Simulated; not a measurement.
# CoSmS3, PBE: a self-consistent calculation at fixed positions

Program: an electronic-structure code (development build), plane waves with its own PAW datasets. The cell is a known structure type with other elements put in, then strained and with its atoms displaced. It was generated, and needn't be a real material.

## Input

Lengths are in Å, energies in eV and positions fractional. Keys for the starting density, mixing and convergence are left out.

```yaml
crystal:
  lattice:
    - [4.534202, -0.089825, -0.060634]
    - [-0.089825, 4.315126, -0.002901]
    - [-0.060634, -0.002901, 4.370895]
  atoms:
    - { symbol: Co, position: [0.512223, 0.516902, 0.498462] }
    - { symbol: Sm, position: [0.009308, 0.034174, 0.985486] }
    - { symbol: S, position: [0.471922, 0.480364, 0.997763] }
    - { symbol: S, position: [0.975327, 0.482792, 0.496456] }
    - { symbol: S, position: [0.513841, 0.993099, 0.520342] }
kpoints:
  mp_grid: { grid: [4, 4, 4], shift: [0.5, 0.5, 0.0] }
magnetization:
  spin_polarized: false
scf:
  occupations: { method: fermi_dirac }
  lower_state_search: "off"
hamiltonian:
  pseudopotentials: { kind: paw }
  xc: pbe
basis:
  ecutwfc: 420
```

## Result

- Free energy: -16076.4468 eV per cell, -3215.2894 eV per atom (its zero depends on the PAW datasets)
- Energy extrapolated to zero smearing: -16076.0572 eV per cell
- Valence electrons: 51
- k-points at the start of the run: 32
- Spin: not polarised

Electrons near each atom are the smooth valence density's integral over a sphere (radii in Å: Co 1.39, Sm 1.40, S 1.32). The spheres may overlap, only waves up to 11 Å⁻¹ are summed, and the values aren't ionic charges.

| Atom | Electrons |
|---|---|
| Co 1 | 17.62 |
| Sm 2 | 13.63 |
| S 3 | 5.51 |
| S 4 | 5.50 |
| S 5 | 5.56 |

Long-wave Fourier components of the smooth valence density, as its integral over the cell times exp(-iG·r), in electrons:

| h k l | d, Å | Re | Im |
|---|---|---|---|
| 1 0 0 | 4.530 | -7.12 | 0.70 |
| 0 0 1 | 4.370 | -7.16 | 1.42 |
| 0 1 0 | 4.312 | -7.29 | -1.70 |
| 1 -1 0 | 3.189 | 19.1 | 2.25 |
| 1 0 -1 | 3.189 | 19.1 | -3.29 |
| 1 0 1 | 3.103 | 18.8 | -2.23 |
| 0 1 -1 | 3.073 | 18.3 | -4.77 |
| 0 1 1 | 3.066 | 18.6 | -2.13 |
| 1 1 0 | 3.062 | 18.2 | -4.56 |
| 1 -1 -1 | 2.598 | 1.71 | 0.39 |
| 1 -1 1 | 2.555 | 1.16 | 1.12 |
| 1 1 -1 | 2.531 | 0.90 | 0.82 |
| 1 1 1 | 2.484 | 0.85 | 1.48 |
| 2 0 0 | 2.265 | 20.5 | -1.75 |

This state isn't known to be the ground state.
